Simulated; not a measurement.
# Cl4, PBE: a self-consistent calculation at fixed positions

Program: an electronic-structure code (development build), plane waves with its own PAW datasets. The cell is a known structure type with other elements put in, at an estimated volume. It was generated, and needn't be a real material.

## Input

Lengths are in Å, energies in eV and positions fractional. Keys for the starting density, mixing and convergence are left out.

```yaml
crystal:
  lattice:
    - [2.466414, 1.682829, 0.0]
    - [2.466414, -1.682829, 0.0]
    - [0.0, 0.0, -7.747074]
  atoms:
    - { symbol: Cl, position: [0.194, 0.806, 0.872] }
    - { symbol: Cl, position: [0.306, 0.694, 0.372] }
    - { symbol: Cl, position: [0.806, 0.194, 0.128] }
    - { symbol: Cl, position: [0.694, 0.306, 0.628] }
kpoints:
  mp_grid: { grid: [6, 6, 3], shift: [0.5, 0.5, 0.0] }
magnetization:
  spin_polarized: false
scf:
  occupations: { method: fermi_dirac, width: 0.083 }
  lower_state_search: "off"
hamiltonian:
  pseudopotentials: { kind: paw }
  xc: pbe
basis:
  ecutwfc: 420
```

## Result

- Free energy: -4314.8723 eV per cell, -1078.7181 eV per atom (its zero depends on the PAW datasets)
- Energy extrapolated to zero smearing: -4314.8607 eV per cell
- Valence electrons: 28
- k-points at the start of the run: 24
- Spin: not polarised

Electrons near each atom are the smooth valence density's integral over a sphere (radii in Å: Cl 1.28). The spheres may overlap, only waves up to 11 Å⁻¹ are summed, and the values aren't ionic charges.

| Atom | Electrons |
|---|---|
| Cl 1 | 6.10 |
| Cl 2 | 6.10 |
| Cl 3 | 6.10 |
| Cl 4 | 6.10 |

Long-wave Fourier components of the smooth valence density, as its integral over the cell times exp(-iG·r), in electrons:

| h k l | d, Å | Re | Im |
|---|---|---|---|
| 0 0 2 | 3.873 | -0.66 | 0.00 |
| 0 1 1 | 2.617 | 2.56 | 0.00 |
| 0 1 -1 | 2.617 | 2.56 | 0.00 |
| 1 0 1 | 2.617 | 2.56 | 0.00 |
| 1 0 -1 | 2.617 | 2.56 | 0.00 |
| 1 1 0 | 2.466 | 9.28 | 0.00 |
| 0 1 2 | 2.259 | -7.57 | 0.00 |
| 0 1 -2 | 2.259 | 7.57 | 0.00 |
| 1 0 2 | 2.259 | 7.57 | 0.00 |
| 1 0 -2 | 2.259 | -7.57 | 0.00 |
| 1 1 2 | 2.080 | -0.21 | 0.00 |
| 1 1 -2 | 2.080 | -0.21 | 0.00 |
| 0 0 4 | 1.937 | -5.36 | 0.00 |
| 0 1 3 | 1.892 | -1.34 | 0.00 |

This state isn't known to be the ground state.
